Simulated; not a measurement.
# Lu2Cu2Si6, PBE: a self-consistent calculation at fixed positions

Program: an electronic-structure code (development build), plane waves with its own PAW datasets. The cell is a known structure type with other elements put in, at an estimated volume. It was generated, and needn't be a real material.

## Input

Lengths are in Å, energies in eV and positions fractional. Keys for the starting density, mixing and convergence are left out.

```yaml
crystal:
  lattice:
    - [0.0, 4.132515, 0.0]
    - [5.803146, -2.066258, 0.0]
    - [2.937998, 0.0, -7.720535]
  atoms:
    - { symbol: Lu, position: [0.0, 0.0, 0.5] }
    - { symbol: Lu, position: [0.0, 0.0, 0.0] }
    - { symbol: Cu, position: [0.3893, 0.7786, 0.8058] }
    - { symbol: Cu, position: [0.6107, 0.2214, 0.1942] }
    - { symbol: Si, position: [0.7504, 0.5008, 0.875] }
    - { symbol: Si, position: [0.2496, 0.4992, 0.125] }
    - { symbol: Si, position: [0.25, 0.5, 0.6249] }
    - { symbol: Si, position: [0.75, 0.5, 0.3751] }
    - { symbol: Si, position: [0.389, 0.778, 0.3053] }
    - { symbol: Si, position: [0.611, 0.222, 0.6947] }
kpoints:
  mp_grid: { grid: [5, 4, 3], shift: [0.0, 0.5, 0.5] }
magnetization:
  spin_polarized: false
scf:
  occupations: { method: cold, width: 0.0105 }
  lower_state_search: "off"
hamiltonian:
  pseudopotentials: { kind: paw }
  xc: pbe
basis:
  ecutwfc: 420
```

## Result

- Free energy: -46530.8594 eV per cell, -4653.0859 eV per atom (its zero depends on the PAW datasets)
- Energy extrapolated to zero smearing: -46530.8594 eV per cell
- Valence electrons: 112
- k-points at the start of the run: 30
- Spin: not polarised

Electrons near each atom are the smooth valence density's integral over a sphere (radii in Å: Lu 1.40, Cu 1.40, Si 1.40). The spheres may overlap, only waves up to 11 Å⁻¹ are summed, and the values aren't ionic charges.

| Atom | Electrons |
|---|---|
| Lu 1 | 22.73 |
| Lu 2 | 22.75 |
| Cu 3 | 18.69 |
| Cu 4 | 18.69 |
| Si 5 | 3.22 |
| Si 6 | 3.22 |
| Si 7 | 3.29 |
| Si 8 | 3.29 |
| Si 9 | 3.42 |
| Si 10 | 3.42 |

Long-wave Fourier components of the smooth valence density, as its integral over the cell times exp(-iG·r), in electrons:

| h k l | d, Å | Re | Im |
|---|---|---|---|
| 0 0 1 | 7.721 | 10.2 | 0.00 |
| 0 1 1 | 5.441 | -25.2 | 0.00 |
| 0 1 0 | 5.424 | 39.7 | 0.00 |
| 1 0 0 | 3.862 | 11.3 | 0.00 |
| 1 -1 0 | 3.862 | 11.3 | 0.00 |
| 0 0 2 | 3.860 | 11.4 | 0.00 |
| 0 1 2 | 3.860 | 11.2 | 0.00 |
| 0 1 -1 | 3.842 | 27.9 | 0.00 |
| 1 0 1 | 3.643 | 9.46 | 0.00 |
| 1 -1 -1 | 3.643 | 9.45 | 0.00 |
| 1 0 -1 | 3.291 | -23.8 | 0.00 |
| 1 -1 1 | 3.291 | -23.8 | 0.00 |
| 1 0 2 | 2.921 | 60.4 | 0.00 |
| 1 -1 -2 | 2.921 | 60.5 | 0.00 |

This state isn't known to be the ground state.
